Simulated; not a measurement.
# Ni6Mn18N6, r2SCAN: a self-consistent calculation at fixed positions

Program: an electronic-structure code (development build), plane waves with its own PAW datasets. The cell is a slab in vacuum. It was generated, and needn't be a real material.

## Input

Lengths are in Å, energies in eV and positions fractional. Keys for the starting density, mixing and convergence are left out.

```yaml
crystal:
  lattice:
    - [3.927219, 0.0, 0.0]
    - [0.002164, 3.931042, 0.0]
    - [0.0, 0.0, 35.897723]
  atoms:
    - { symbol: Ni, position: [0.019715, 0.027404, 0.088082] }
    - { symbol: Ni, position: [0.005466, 0.950222, 0.191053] }
    - { symbol: Ni, position: [0.013206, 0.019292, 0.300459] }
    - { symbol: Ni, position: [0.900306, 0.016035, 0.402815] }
    - { symbol: Ni, position: [0.954002, 0.949704, 0.512339] }
    - { symbol: Ni, position: [0.956615, 0.950341, 0.622324] }
    - { symbol: Mn, position: [0.985106, 0.495912, 0.028948] }
    - { symbol: Mn, position: [0.956351, 0.425481, 0.141144] }
    - { symbol: Mn, position: [0.978023, 0.530214, 0.242145] }
    - { symbol: Mn, position: [0.954782, 0.550895, 0.354387] }
    - { symbol: Mn, position: [0.97565, 0.436271, 0.46887] }
    - { symbol: Mn, position: [0.976515, 0.530903, 0.573853] }
    - { symbol: Mn, position: [0.518301, 0.00956, 0.029866] }
    - { symbol: Mn, position: [0.429081, 0.999316, 0.133689] }
    - { symbol: Mn, position: [0.485025, 0.993487, 0.242115] }
    - { symbol: Mn, position: [0.416346, 0.997192, 0.360484] }
    - { symbol: Mn, position: [0.466253, 0.991475, 0.464053] }
    - { symbol: Mn, position: [0.472341, 0.008804, 0.563072] }
    - { symbol: Mn, position: [0.494245, 0.534457, 0.086303] }
    - { symbol: Mn, position: [0.555391, 0.514192, 0.194335] }
    - { symbol: Mn, position: [0.484341, 0.504379, 0.299858] }
    - { symbol: Mn, position: [0.461142, 0.445614, 0.40852] }
    - { symbol: Mn, position: [0.440285, 0.505603, 0.514959] }
    - { symbol: Mn, position: [0.46331, 0.456425, 0.62209] }
    - { symbol: "N", position: [0.535034, 0.471534, 0.017063] }
    - { symbol: "N", position: [0.432799, 0.491632, 0.133463] }
    - { symbol: "N", position: [0.491765, 0.49667, 0.243905] }
    - { symbol: "N", position: [0.448693, 0.435491, 0.353436] }
    - { symbol: "N", position: [0.480885, 0.500701, 0.462436] }
    - { symbol: "N", position: [0.391771, 0.510303, 0.573248] }
kpoints:
  mp_grid: { grid: [5, 5, 1], shift: [0.0, 0.5, 0.0] }
magnetization:
  spin_polarized: false
scf:
  occupations: { method: fermi_dirac, width: 0.0496 }
  lower_state_search: "off"
hamiltonian:
  pseudopotentials: { kind: paw }
  xc: r2scan
basis:
  ecutwfc: 500
```

## Result

- Free energy: -107629.8774 eV per cell, -3587.6626 eV per atom (its zero depends on the PAW datasets)
- Energy extrapolated to zero smearing: -107629.6558 eV per cell
- Valence electrons: 408
- k-points at the start of the run: 13
- Spin: not polarised

Electrons near each atom are the smooth valence density's integral over a sphere (radii in Å: Ni 1.38, Mn 1.40, N 1.02). The spheres may overlap, only waves up to 11 Å⁻¹ are summed, and the values aren't ionic charges.

| Atom | Electrons |
|---|---|
| Ni 1 | 17.56 |
| Ni 2 | 17.59 |
| Ni 3 | 17.37 |
| Ni 4 | 17.59 |
| Ni 5 | 17.62 |
| Ni 6 | 17.29 |
| Mn 7 | 14.63 |
| Mn 8 | 14.92 |
| Mn 9 | 14.90 |
| Mn 10 | 14.77 |
| Mn 11 | 14.87 |
| Mn 12 | 15.38 |
| Mn 13 | 14.56 |
| Mn 14 | 14.99 |
| Mn 15 | 14.84 |
| Mn 16 | 15.20 |
| Mn 17 | 14.89 |
| Mn 18 | 14.69 |
| Mn 19 | 15.04 |
| Mn 20 | 15.08 |
| Mn 21 | 14.67 |
| Mn 22 | 14.89 |
| Mn 23 | 14.97 |
| Mn 24 | 14.62 |
| N 25 | 4.88 |
| N 26 | 5.23 |
| N 27 | 5.22 |
| N 28 | 5.18 |
| N 29 | 5.17 |
| N 30 | 5.37 |

Long-wave Fourier components of the smooth valence density, as the integral over the cell of the density times exp(-iG·r), in electrons:

| h k l | d, Å | Re | Im |
|---|---|---|---|
| 0 0 1 | 35.898 | -82.9 | -159 |
| 0 0 2 | 17.949 | 48.4 | -66.8 |
| 0 0 3 | 11.966 | -17.2 | -1.16 |
| 0 0 4 | 8.974 | -16.5 | -42.6 |
| 0 0 5 | 7.179 | 21.6 | -14.0 |
| 0 0 6 | 5.983 | -6.77 | -6.46 |
| 0 0 7 | 5.128 | -16.3 | -23.4 |
| 0 0 8 | 4.487 | 34.6 | 3.27 |
| 0 0 9 | 3.989 | -12.9 | -14.9 |
| 0 1 0 | 3.931 | -1.30 | 0.97 |
| 1 0 0 | 3.927 | -2.21 | -1.44 |
| 0 1 1 | 3.908 | -4.99 | -4.07 |
| 0 1 -1 | 3.908 | -0.52 | -2.72 |
| 1 0 1 | 3.904 | -1.93 | 2.84 |

This state isn't known to be the ground state. Spin polarisation was switched off, and a magnetic state may lie much lower.
